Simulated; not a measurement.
# Sr2CoO4, PBE with spin-orbit coupling: a self-consistent calculation at fixed positions

Program: an electronic-structure code (development build), plane waves with its own PAW datasets. The cell is a known structure type with other elements put in, at an estimated volume. It was generated, and needn't be a real material.

## Input

Lengths are in Å, energies in eV and positions fractional. Keys for the starting density, mixing and convergence are left out.

```yaml
crystal:
  lattice:
    - [0.0, 3.711816, 0.0]
    - [3.711816, 0.0, 0.0]
    - [1.855908, 1.855908, -6.123958]
  atoms:
    - { symbol: Sr, position: [0.356, 0.356, 0.288] }
    - { symbol: Sr, position: [0.644, 0.644, 0.712] }
    - { symbol: Co, position: [0.0, 0.0, 0.0], spin: 3, spin_axis: [0.0, 1.0, 0.0] }
    - { symbol: O, position: [0.5, 0.0, 0.0] }
    - { symbol: O, position: [0.0, 0.5, 0.0] }
    - { symbol: O, position: [0.157, 0.157, 0.686] }
    - { symbol: O, position: [0.843, 0.843, 0.314] }
kpoints:
  mp_grid: { grid: [5, 5, 3], shift: [0.0, 0.0, 0.5] }
magnetization:
  noncollinear: true
  spin_orbit: true
scf:
  occupations: { method: fermi_dirac, width: 0.0714 }
hamiltonian:
  pseudopotentials: { kind: paw_fr }
  xc: pbe
basis:
  ecutwfc: 420
```

## Result

- Free energy: -14490.1465 eV per cell, -2070.0209 eV per atom (its zero depends on the PAW datasets)
- Energy extrapolated to zero smearing: -14490.1218 eV per cell
- Valence electrons: 61
- k-points at the start of the run: 38
- Spin: spinor wavefunctions
- Total spin moment of the cell: about (0.0, 1.7, 0.0) μB

Electrons near each atom are the smooth valence density's integral over a sphere (radii in Å: Sr 1.40, Co 1.39, O 0.95). The spheres may overlap, only waves up to 11 Å⁻¹ are summed, and the values aren't ionic charges. The spin moments are the program's own, under a smooth weight round each atom that overlaps its neighbours', so an atom can show some of a neighbour's spin and they needn't add up to the total.

| Atom | Electrons | Spin moment (x, y, z), μB |
|---|---|---|
| Sr 1 | 8.20 | 0.00, 0.01, 0.00 |
| Sr 2 | 8.20 | 0.00, 0.01, 0.00 |
| Co 3 | 18.18 | 0.00, 1.33, 0.00 |
| O 4 | 5.73 | 0.00, 0.31, 0.00 |
| O 5 | 5.73 | 0.00, 0.31, 0.00 |
| O 6 | 5.66 | 0.00, 0.05, 0.00 |
| O 7 | 5.66 | 0.00, 0.05, 0.00 |

Long-wave Fourier components of the smooth valence density, as its integral over the cell times exp(-iG·r), in electrons:

| h k l | d, Å | Re | Im |
|---|---|---|---|
| 0 0 1 | 6.124 | 18.5 | 0.00 |
| 0 1 0 | 3.552 | 11.9 | 0.00 |
| 1 0 0 | 3.552 | 11.9 | 0.00 |
| 0 1 1 | 3.552 | 11.9 | 0.00 |
| 1 0 1 | 3.552 | 11.9 | 0.00 |
| 0 0 2 | 3.062 | 6.55 | 0.00 |
| 0 1 2 | 2.746 | 11.0 | 0.00 |
| 0 1 -1 | 2.746 | 11.0 | 0.00 |
| 1 0 2 | 2.746 | 11.0 | 0.00 |
| 1 0 -1 | 2.746 | 11.0 | 0.00 |
| 1 1 1 | 2.625 | 19.4 | 0.00 |
| 1 -1 0 | 2.625 | 19.4 | 0.00 |
| 1 1 0 | 2.412 | -1.28 | 0.00 |
| 1 1 2 | 2.412 | -1.28 | 0.00 |

This state isn't known to be the ground state.
